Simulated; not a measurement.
# Mn2Ir2Ca2Pt, PBE: a self-consistent calculation at fixed positions

Program: an electronic-structure code (development build), plane waves with its own PAW datasets. The cell is a crystal's, with a point defect. It was generated, and needn't be a real material.

## Input

Lengths are in Å, energies in eV and positions fractional. Keys for the starting density, mixing and convergence are left out.

```yaml
crystal:
  lattice:
    - [4.600905, 0.046474, 0.059024]
    - [0.046474, 4.207954, -6.9e-05]
    - [0.098816, -0.000116, 7.341077]
  symmetry: { detect: false, time_reversal: true }
  atoms:
    - { symbol: Mn, position: [0.003188, 0.01072, 0.995428], spin: 4.5 }
    - { symbol: Mn, position: [0.499067, 0.508658, 0.998331], spin: 4.5 }
    - { symbol: Ir, position: [0.994377, 0.488425, 0.732816], spin: 1.0 }
    - { symbol: Ir, position: [0.483979, 0.001116, 0.265102], spin: 1.0 }
    - { symbol: Ca, position: [0.992424, 0.495855, 0.175343] }
    - { symbol: Ca, position: [0.509174, 0.993154, 0.834024] }
    - { symbol: Pt, position: [0.568051, 0.432714, 0.503331] }
kpoints:
  mp_grid: { grid: [4, 4, 3], shift: [0.0, 0.5, 0.0] }
magnetization:
  spin_polarized: true
scf:
  occupations: { method: fermi_dirac }
  lower_state_search: standard
hamiltonian:
  pseudopotentials: { kind: paw }
  xc: pbe
basis:
  ecutwfc: 420
```

## Result

- Free energy: -47820.0540 eV per cell, -6831.4363 eV per atom (its zero depends on the PAW datasets)
- Energy extrapolated to zero smearing: -47819.9766 eV per cell
- Valence electrons: 102
- k-points at the start of the run: 24
- Spin: collinear
- Total spin moment of the cell: about 0.4 μB

Electrons near each atom are the smooth valence density's integral over a sphere (radii in Å: Mn 1.40, Ir 1.40, Ca 1.40, Pt 1.40). The spheres may overlap, only waves up to 11 Å⁻¹ are summed, and the values aren't ionic charges. The spin moments are the program's own, from other spheres that don't overlap.

| Atom | Electrons | Spin moment, μB |
|---|---|---|
| Mn 1 | 14.36 | 3.47 |
| Mn 2 | 14.39 | -3.37 |
| Ir 3 | 15.67 | 0.17 |
| Ir 4 | 15.71 | 0.03 |
| Ca 5 | 8.82 | 0.02 |
| Ca 6 | 8.91 | -0.02 |
| Pt 7 | 16.84 | 0.09 |

Long-wave Fourier components of the smooth valence density, as its integral over the cell times exp(-iG·r), in electrons:

| h k l | d, Å | Re | Im |
|---|---|---|---|
| 0 0 1 | 7.339 | 16.8 | 0.63 |
| 1 0 0 | 4.599 | -13.0 | 5.56 |
| 0 1 0 | 4.207 | -12.5 | -6.73 |
| 1 0 1 | 3.944 | 9.69 | 7.00 |
| 1 0 -1 | 3.852 | 13.2 | -17.6 |
| 0 0 2 | 3.670 | 5.61 | 0.50 |
| 0 1 -1 | 3.651 | 11.5 | 17.1 |
| 0 1 1 | 3.649 | 12.5 | -6.66 |
| 1 1 0 | 3.137 | 0.34 | -3.95 |
| 1 -1 0 | 3.072 | -3.33 | -7.48 |
| 1 0 2 | 2.906 | -9.75 | -7.68 |
| 1 1 1 | 2.903 | 6.06 | -0.51 |
| 1 1 -1 | 2.867 | 6.55 | -2.07 |
| 1 -1 1 | 2.852 | 8.08 | 9.80 |

This state isn't known to be the ground state.
